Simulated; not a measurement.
# Ga4Br4Te4, r2SCAN: a self-consistent calculation at fixed positions

Program: an electronic-structure code (development build), plane waves with its own PAW datasets. The cell is a known structure type with other elements put in, at an estimated volume, with no exact symmetry. It was generated, and needn't be a real material.

## Input

Lengths are in Å, energies in eV and positions fractional. Keys for the starting density, mixing and convergence are left out.

```yaml
crystal:
  lattice:
    - [6.16512879, 0.11697973, -0.00643181]
    - [0.2891704, 15.01780246, -0.35491951]
    - [-0.00448654, -0.10015093, 4.26310311]
  atoms:
    - { symbol: Ga, position: [0.008074, 0.323517, 0.01975] }
    - { symbol: Ga, position: [0.989282, 0.681491, 0.982974] }
    - { symbol: Ga, position: [0.541738, 0.183778, 0.542613] }
    - { symbol: Ga, position: [0.471687, 0.807295, 0.585013] }
    - { symbol: Br, position: [0.257524, 0.429427, 0.977725] }
    - { symbol: Br, position: [0.719149, 0.569837, 0.068111] }
    - { symbol: Br, position: [0.803311, 0.069884, 0.519496] }
    - { symbol: Br, position: [0.208103, 0.944234, 0.52773] }
    - { symbol: Te, position: [0.296314, 0.168901, 0.998542] }
    - { symbol: Te, position: [0.786887, 0.851518, 0.955143] }
    - { symbol: Te, position: [0.721203, 0.345487, 0.567709] }
    - { symbol: Te, position: [0.258818, 0.67707, 0.484577] }
kpoints:
  mp_grid: { grid: [3, 2, 4], shift: [0.5, 0.5, 0.0] }
magnetization:
  spin_polarized: false
scf:
  occupations: { method: methfessel_paxton, width: 0.0896 }
  lower_state_search: "off"
hamiltonian:
  pseudopotentials: { kind: paw }
  xc: r2scan
basis:
  ecutwfc: 500
```

## Result

- Free energy: -54317.8843 eV per cell, -4526.4904 eV per atom (its zero depends on the PAW datasets)
- Energy extrapolated to zero smearing: -54317.8843 eV per cell
- Valence electrons: 144
- k-points at the start of the run: 12
- Spin: not polarised

Electrons near each atom are the smooth valence density's integral over a sphere (radii in Å: Ga 1.40, Br 1.40, Te 1.40). The spheres may overlap, only waves up to 11 Å⁻¹ are summed, and the values aren't ionic charges.

| Atom | Electrons |
|---|---|
| Ga 1 | 11.95 |
| Ga 2 | 11.85 |
| Ga 3 | 12.10 |
| Ga 4 | 11.92 |
| Br 5 | 6.14 |
| Br 6 | 6.04 |
| Br 7 | 6.12 |
| Br 8 | 6.04 |
| Te 9 | 14.12 |
| Te 10 | 14.01 |
| Te 11 | 14.08 |
| Te 12 | 14.20 |

Long-wave Fourier components of the smooth valence density, as its integral over the cell times exp(-iG·r), in electrons:

| h k l | d, Å | Re | Im |
|---|---|---|---|
| 0 1 0 | 14.997 | 0.12 | -0.14 |
| 0 2 0 | 7.499 | -41.4 | 2.36 |
| 1 0 0 | 6.162 | -1.52 | 0.95 |
| 1 1 0 | 5.777 | -8.48 | 6.44 |
| 1 -1 0 | 5.625 | -16.3 | -6.11 |
| 0 3 0 | 4.999 | 2.69 | -3.77 |
| 1 2 0 | 4.852 | -19.8 | 10.2 |
| 1 -2 0 | 4.674 | 29.6 | -1.09 |
| 0 0 1 | 4.260 | 1.94 | 15.2 |
| 0 1 -1 | 4.149 | -6.87 | -6.88 |
| 0 1 1 | 4.048 | -8.84 | 3.33 |
| 1 3 0 | 3.957 | 32.1 | -0.81 |
| 1 -3 0 | 3.812 | 41.5 | -2.46 |
| 0 2 -1 | 3.781 | 10.6 | 10.1 |

This state isn't known to be the ground state.
